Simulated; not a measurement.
# Bi2Cl4Cu2S2, r2SCAN: a self-consistent calculation at fixed positions

Program: an electronic-structure code (development build), plane waves with its own PAW datasets. The cell is strained, with displaced atoms. It was generated, and needn't be a real material.

## Input

Lengths are in Å, energies in eV and positions fractional. Keys for the starting density, mixing and convergence are left out.

```yaml
crystal:
  lattice:
    - [4.159233, 0.092813, -0.022456]
    - [1.93012, -6.295463, 0.06021]
    - [0.048641, 0.096067, -8.681115]
  atoms:
    - { symbol: Bi, position: [0.311208, 0.392739, 0.749359] }
    - { symbol: Bi, position: [0.696065, 0.59277, 0.252294] }
    - { symbol: Cl, position: [0.364403, 0.293904, 0.442017] }
    - { symbol: Cl, position: [0.641301, 0.706813, 0.935928] }
    - { symbol: Cl, position: [0.632548, 0.707874, 0.55053] }
    - { symbol: Cl, position: [0.362005, 0.291795, 0.058026] }
    - { symbol: Cu, position: [0.003232, 0.003654, 0.5038] }
    - { symbol: Cu, position: [0.015015, 0.992043, 0.001582] }
    - { symbol: S, position: [0.921741, 0.138903, 0.747432] }
    - { symbol: S, position: [0.086843, 0.876292, 0.25376] }
kpoints:
  mp_grid: { grid: [5, 3, 2], shift: [0.0, 0.0, 0.5] }
magnetization:
  spin_polarized: false
scf:
  occupations: { method: methfessel_paxton, width: 0.0132 }
  lower_state_search: "off"
hamiltonian:
  pseudopotentials: { kind: paw }
  xc: r2scan
basis:
  ecutwfc: 500
```

## Result

- Free energy: -44237.3461 eV per cell, -4423.7346 eV per atom (its zero depends on the PAW datasets)
- Energy extrapolated to zero smearing: -44237.3461 eV per cell
- Valence electrons: 108
- k-points at the start of the run: 15
- Spin: not polarised

Electrons near each atom are the smooth valence density's integral over a sphere (radii in Å: Bi 1.40, Cl 1.28, Cu 1.40, S 1.32). The spheres may overlap, only waves up to 11 Å⁻¹ are summed, and the values aren't ionic charges.

| Atom | Electrons |
|---|---|
| Bi 1 | 12.59 |
| Bi 2 | 12.52 |
| Cl 3 | 6.21 |
| Cl 4 | 6.19 |
| Cl 5 | 6.21 |
| Cl 6 | 6.20 |
| Cu 7 | 18.40 |
| Cu 8 | 18.26 |
| S 9 | 5.41 |
| S 10 | 5.34 |

Long-wave Fourier components of the smooth valence density, as its integral over the cell times exp(-iG·r), in electrons:

| h k l | d, Å | Re | Im |
|---|---|---|---|
| 0 0 1 | 8.679 | -0.65 | 0.19 |
| 0 1 0 | 6.336 | 15.6 | -0.73 |
| 0 1 -1 | 5.172 | -12.5 | 0.46 |
| 0 1 1 | 5.065 | 12.5 | 1.50 |
| 0 0 2 | 4.340 | 19.2 | -0.20 |
| 1 0 0 | 4.003 | 19.4 | -1.86 |
| 1 1 0 | 3.896 | 23.5 | -2.04 |
| 1 0 1 | 3.659 | 9.37 | -1.27 |
| 0 1 -2 | 3.618 | 39.1 | 2.74 |
| 1 0 -1 | 3.612 | -8.96 | -1.18 |
| 1 1 1 | 3.558 | -10.8 | -0.08 |
| 1 1 -1 | 3.551 | 10.2 | 0.53 |
| 0 1 2 | 3.544 | 36.9 | -0.06 |
| 0 2 0 | 3.168 | 21.4 | 1.34 |

This state isn't known to be the ground state.
